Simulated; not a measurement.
# Ir6Ge5B2, a composed functional: a self-consistent calculation at fixed positions

Program: an electronic-structure code (development build), plane waves with its own PAW datasets. The cell is a known structure type with other elements put in, at an estimated volume. It was generated, and needn't be a real material.

## Input

Lengths are in Å, energies in eV and positions fractional. Keys for the starting density, mixing and convergence are left out.

```yaml
crystal:
  lattice:
    - [6.242422, 0.0, 0.0]
    - [-3.121211, 5.406098, 0.0]
    - [0.0, 0.0, 5.297206]
  atoms:
    - { symbol: Ir, position: [0.2551, 0.0, 0.2545] }
    - { symbol: Ir, position: [0.7449, 0.7449, 0.7455] }
    - { symbol: Ir, position: [0.0, 0.2551, 0.2545] }
    - { symbol: Ir, position: [0.2551, 0.0, 0.7455] }
    - { symbol: Ir, position: [0.7449, 0.7449, 0.2545] }
    - { symbol: Ir, position: [0.0, 0.2551, 0.7455] }
    - { symbol: Ge, position: [0.3333, 0.6667, 0.5] }
    - { symbol: Ge, position: [0.6667, 0.3333, 0.5] }
    - { symbol: Ge, position: [0.0, 0.5968, 0.0] }
    - { symbol: Ge, position: [0.5968, 0.0, 0.0] }
    - { symbol: Ge, position: [0.4032, 0.4032, 0.0] }
    - { symbol: B, position: [0.0, 0.0, 0.0] }
    - { symbol: B, position: [0.0, 0.0, 0.5] }
kpoints:
  mp_grid: { grid: [4, 4, 4], shift: [0.0, 0.0, 0.0] }
magnetization:
  spin_polarized: false
scf:
  occupations: { method: fermi_dirac }
  lower_state_search: "off"
hamiltonian:
  pseudopotentials: { kind: paw }
  xc: { exchange: r2scan, correlation: pbe }
basis:
  ecutwfc: 500
```

## Result

- Free energy: -93506.3285 eV per cell, -7192.7945 eV per atom (its zero depends on the PAW datasets)
- Energy extrapolated to zero smearing: -93506.2914 eV per cell
- Valence electrons: 178
- k-points at the start of the run: 21
- Spin: not polarised

Electrons near each atom are the smooth valence density's integral over a sphere (radii in Å: Ir 1.40, Ge 1.40, B 1.15). The spheres may overlap, only waves up to 11 Å⁻¹ are summed, and the values aren't ionic charges.

| Atom | Electrons |
|---|---|
| Ir 1 | 16.61 |
| Ir 2 | 16.61 |
| Ir 3 | 16.61 |
| Ir 4 | 16.61 |
| Ir 5 | 16.61 |
| Ir 6 | 16.61 |
| Ge 7 | 12.99 |
| Ge 8 | 12.99 |
| Ge 9 | 13.30 |
| Ge 10 | 13.30 |
| Ge 11 | 13.30 |
| B 12 | 3.86 |
| B 13 | 3.97 |

Long-wave Fourier components of the smooth valence density, as its integral over the cell times exp(-iG·r), in electrons:

| h k l | d, Å | Re | Im |
|---|---|---|---|
| 0 1 0 | 5.406 | 11.4 | 0.00 |
| 1 0 0 | 5.406 | 11.4 | 0.00 |
| 1 -1 0 | 5.406 | 11.4 | 0.00 |
| 0 0 1 | 5.297 | 9.62 | 0.00 |
| 0 1 1 | 3.784 | 3.25 | 0.00 |
| 0 1 -1 | 3.784 | 3.25 | 0.00 |
| 1 0 1 | 3.784 | 3.25 | 0.00 |
| 1 0 -1 | 3.784 | 3.25 | 0.00 |
| 1 -1 1 | 3.784 | 3.26 | 0.00 |
| 1 -1 -1 | 3.784 | 3.26 | 0.00 |
| 1 1 0 | 3.121 | -12.2 | -22.2 |
| 1 -2 0 | 3.121 | -12.2 | -22.2 |
| 2 -1 0 | 3.121 | -12.2 | 22.2 |
| 0 2 0 | 2.703 | -9.15 | 0.00 |

This state isn't known to be the ground state.
